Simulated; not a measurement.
# PdCoO2, a composed functional: a self-consistent calculation at fixed positions

Program: an electronic-structure code (development build), plane waves with its own PAW datasets. The cell matches entry 4515175 of the Crystallography Open Database, at 1.004 times its volume per atom.

## Input

Lengths are in Å, energies in eV and positions fractional. Keys for the starting density, mixing and convergence are left out.

```yaml
crystal:
  lattice:
    - [1.424427, 2.467178, 0.0]
    - [-1.424427, 2.467178, 0.0]
    - [0.0, -1.644785, 5.968075]
  atoms:
    - { symbol: Pd, position: [0.0, 0.0, 0.0], spin: 1.0 }
    - { symbol: Co, position: [0.5, 0.5, 0.5], spin: 3.0 }
    - { symbol: O, position: [0.11215, 0.11215, 0.33645] }
    - { symbol: O, position: [0.88785, 0.88785, 0.66355] }
kpoints:
  mp_grid: { grid: [7, 7, 3], shift: [0, 0, 0] }
magnetization:
  spin_polarized: true
scf:
  occupations: { method: gaussian, width: 0.0767 }
hamiltonian:
  pseudopotentials: { kind: paw }
  xc: { exchange: pbesol, correlation: pbesol, exx: { coeff: 0.322 } }
basis:
  ecutwfc: 420
```

## Result

- Free energy: -13161.8719 eV per cell, -3290.4680 eV per atom (its zero depends on the PAW datasets)
- Energy extrapolated to zero smearing: -13161.8717 eV per cell
- Valence electrons: 47
- k-points at the start of the run: 44
- Spin: collinear
- Total spin moment of the cell: about 0.2 μB

Electrons near each atom are the smooth valence density's integral over a sphere (radii in Å: Pd 1.40, Co 1.39, O 0.95). The spheres may overlap, only waves up to 11 Å⁻¹ are summed, and the values aren't ionic charges. The spin moments are the program's own, from other spheres that don't overlap.

| Atom | Electrons | Spin moment, μB |
|---|---|---|
| Pd 1 | 17.39 | 0.17 |
| Co 2 | 17.83 | 0.00 |
| O 3 | 5.78 | 0.01 |
| O 4 | 5.78 | 0.01 |

Long-wave Fourier components of the smooth valence density, as its integral over the cell times exp(-iG·r), in electrons:

| h k l | d, Å | Re | Im |
|---|---|---|---|
| 0 0 1 | 5.968 | -5.28 | 0.00 |
| 0 0 2 | 2.984 | 19.9 | 0.00 |
| 1 0 0 | 2.444 | 4.20 | 0.00 |
| 0 1 0 | 2.444 | 4.20 | 0.00 |
| 1 1 -1 | 2.444 | 4.19 | 0.00 |
| 1 0 -1 | 2.378 | 21.3 | 0.00 |
| 0 1 -1 | 2.378 | 21.3 | 0.00 |
| 1 1 0 | 2.378 | 21.3 | 0.00 |
| 1 0 1 | 2.161 | 12.1 | 0.00 |
| 0 1 1 | 2.161 | 12.1 | 0.00 |
| 1 1 -2 | 2.161 | 12.1 | 0.00 |
| 1 0 -2 | 2.032 | -7.73 | 0.00 |
| 0 1 -2 | 2.032 | -7.73 | 0.00 |
| 1 1 1 | 2.032 | -7.73 | 0.00 |

This state isn't known to be the ground state.
